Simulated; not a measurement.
# Li6Tm2Tl4, r2SCAN: a self-consistent calculation at fixed positions

Program: an electronic-structure code (development build), plane waves with its own PAW datasets. The cell is a known structure type with other elements put in, at an estimated volume. It was generated, and needn't be a real material.

## Input

Lengths are in Å, energies in eV and positions fractional. Keys for the starting density, mixing and convergence are left out.

```yaml
crystal:
  lattice:
    - [4.560529, 0.0, 0.0]
    - [-4.56053, 7.89907786, 0.0]
    - [0.0, 0.0, 7.31770509]
  atoms:
    - { symbol: Li, position: [0.3333, 0.33335, 0.646], spin: 0.0 }
    - { symbol: Li, position: [0.3333, 0.83335, 0.646], spin: 0.0 }
    - { symbol: Li, position: [0.6667, 0.16665, 0.354], spin: 0.0 }
    - { symbol: Li, position: [0.6667, 0.66665, 0.354], spin: 0.0 }
    - { symbol: Li, position: [0.0, 0.0, 0.5], spin: 0.0 }
    - { symbol: Li, position: [0.0, 0.5, 0.5], spin: 0.0 }
    - { symbol: Tm, position: [0.0, 0.0, 0.0], spin: 2.0 }
    - { symbol: Tm, position: [0.0, 0.5, 0.0], spin: 2.0 }
    - { symbol: Tl, position: [0.3333, 0.33335, 0.25575], spin: 0.0 }
    - { symbol: Tl, position: [0.3333, 0.83335, 0.25575], spin: 0.0 }
    - { symbol: Tl, position: [0.6667, 0.16665, 0.74425], spin: 0.0 }
    - { symbol: Tl, position: [0.6667, 0.66665, 0.74425], spin: 0.0 }
kpoints:
  mp_grid: { grid: [5, 3, 3], shift: [0.5, 0.0, 0.5] }
magnetization:
  spin_polarized: true
scf:
  occupations: { method: gaussian, width: 0.0564 }
hamiltonian:
  pseudopotentials: { kind: paw }
  xc: r2scan
basis:
  ecutwfc: 500
```

## Result

- Free energy: -72913.9985 eV per cell, -6076.1665 eV per atom (its zero depends on the PAW datasets)
- Energy extrapolated to zero smearing: -72913.9833 eV per cell
- Valence electrons: 116
- k-points at the start of the run: 23
- Spin: collinear
- Total spin moment of the cell: about 3.0 μB

Electrons near each atom are the smooth valence density's integral over a sphere (radii in Å: Li 1.40, Tm 1.40, Tl 1.40). The spheres may overlap, only waves up to 11 Å⁻¹ are summed, and the values aren't ionic charges. The spin moments are the program's own, from other spheres that don't overlap.

| Atom | Electrons | Spin moment, μB |
|---|---|---|
| Li 1 | 2.78 | 0.00 |
| Li 2 | 2.78 | 0.00 |
| Li 3 | 2.78 | 0.00 |
| Li 4 | 2.78 | 0.00 |
| Li 5 | 2.61 | 0.00 |
| Li 6 | 2.61 | 0.00 |
| Tm 7 | 20.65 | 1.49 |
| Tm 8 | 20.65 | 1.49 |
| Tl 9 | 11.43 | 0.00 |
| Tl 10 | 11.43 | 0.00 |
| Tl 11 | 11.43 | 0.00 |
| Tl 12 | 11.43 | 0.00 |

Long-wave Fourier components of the smooth valence density, as its integral over the cell times exp(-iG·r), in electrons:

| h k l | d, Å | Re | Im |
|---|---|---|---|
| 0 0 1 | 7.318 | 28.7 | 0.00 |
| 0 2 0 | 3.950 | 18.1 | 0.00 |
| 1 -2 0 | 3.950 | 18.1 | 0.00 |
| 1 0 0 | 3.950 | 18.1 | 0.00 |
| 0 0 2 | 3.659 | 3.21 | 0.00 |
| 0 2 1 | 3.476 | 54.9 | 0.00 |
| 0 2 -1 | 3.476 | 10.7 | 0.00 |
| 1 -2 1 | 3.476 | 54.9 | 0.00 |
| 1 -2 -1 | 3.476 | 10.7 | 0.00 |
| 1 0 1 | 3.476 | 10.7 | 0.00 |
| 1 0 -1 | 3.476 | 54.9 | 0.00 |
| 0 2 2 | 2.684 | 49.9 | 0.00 |
| 0 2 -2 | 2.684 | 41.3 | 0.00 |
| 1 -2 2 | 2.684 | 50.0 | 0.00 |

This state isn't known to be the ground state. An open f shell has many self-consistent states, and a run often ends in a higher one.
